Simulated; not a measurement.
# Se4Na4K4, r2SCAN: a self-consistent calculation at fixed positions

Program: an electronic-structure code (development build), plane waves with its own PAW datasets. The cell matches entry 7222980 of the Crystallography Open Database, at 0.978 times its volume per atom.

## Input

Lengths are in Å, energies in eV and positions fractional. Keys for the starting density, mixing and convergence are left out.

```yaml
crystal:
  lattice:
    - [8.004148, 0.0, 0.0]
    - [0.0, 4.781841, 0.0]
    - [0.0, 0.0, 8.587857]
  atoms:
    - { symbol: Se, position: [0.2214, 0.25, 0.3956] }
    - { symbol: Se, position: [0.2786, 0.75, 0.8956] }
    - { symbol: Se, position: [0.7214, 0.25, 0.1044] }
    - { symbol: Se, position: [0.7786, 0.75, 0.6044] }
    - { symbol: Na, position: [0.353, 0.25, 0.0757] }
    - { symbol: Na, position: [0.147, 0.75, 0.5757] }
    - { symbol: Na, position: [0.853, 0.25, 0.4243] }
    - { symbol: Na, position: [0.647, 0.75, 0.9243] }
    - { symbol: K, position: [0.4867, 0.25, 0.6847] }
    - { symbol: K, position: [0.0133, 0.75, 0.1847] }
    - { symbol: K, position: [0.9867, 0.25, 0.8153] }
    - { symbol: K, position: [0.5133, 0.75, 0.3153] }
kpoints:
  mp_grid: { grid: [3, 4, 2], shift: [0.5, 0.5, 0.5] }
magnetization:
  spin_polarized: false
scf:
  occupations: { method: fermi_dirac }
  lower_state_search: "off"
hamiltonian:
  pseudopotentials: { kind: paw }
  xc: r2scan
basis:
  ecutwfc: 500
```

## Result

- Free energy: -34052.6404 eV per cell, -2837.7200 eV per atom (its zero depends on the PAW datasets)
- Energy extrapolated to zero smearing: -34052.6404 eV per cell
- Valence electrons: 136
- k-points at the start of the run: 4
- Spin: not polarised

Electrons near each atom are the smooth valence density's integral over a sphere (radii in Å: Se 1.40, Na 1.40, K 1.40). The spheres may overlap, only waves up to 11 Å⁻¹ are summed, and the values aren't ionic charges.

| Atom | Electrons |
|---|---|
| Se 1 | 15.07 |
| Se 2 | 15.07 |
| Se 3 | 15.07 |
| Se 4 | 15.07 |
| Na 5 | 8.28 |
| Na 6 | 8.28 |
| Na 7 | 8.28 |
| Na 8 | 8.28 |
| K 9 | 7.83 |
| K 10 | 7.83 |
| K 11 | 7.83 |
| K 12 | 7.83 |

Long-wave Fourier components of the smooth valence density, as the integral over the cell of the density times exp(-iG·r), in electrons:

| h k l | d, Å | Re | Im |
|---|---|---|---|
| 1 0 1 | 5.855 | -13.8 | 0.00 |
| 1 0 -1 | 5.855 | -13.8 | 0.00 |
| 0 0 2 | 4.294 | 13.4 | 0.00 |
| 0 1 1 | 4.178 | -22.4 | 0.00 |
| 0 1 -1 | 4.178 | 22.4 | 0.00 |
| 2 0 0 | 4.002 | -31.8 | 0.00 |
| 1 0 2 | 3.784 | 27.7 | 0.00 |
| 1 0 -2 | 3.784 | -27.7 | 0.00 |
| 1 1 1 | 3.704 | 19.3 | 0.00 |
| 1 1 -1 | 3.704 | 19.3 | 0.00 |
| 1 -1 1 | 3.704 | -19.3 | 0.00 |
| 1 -1 -1 | 3.704 | -19.3 | 0.00 |
| 2 0 1 | 3.627 | -1.60 | 0.00 |
| 2 0 -1 | 3.627 | 1.60 | 0.00 |

This state isn't known to be the ground state.
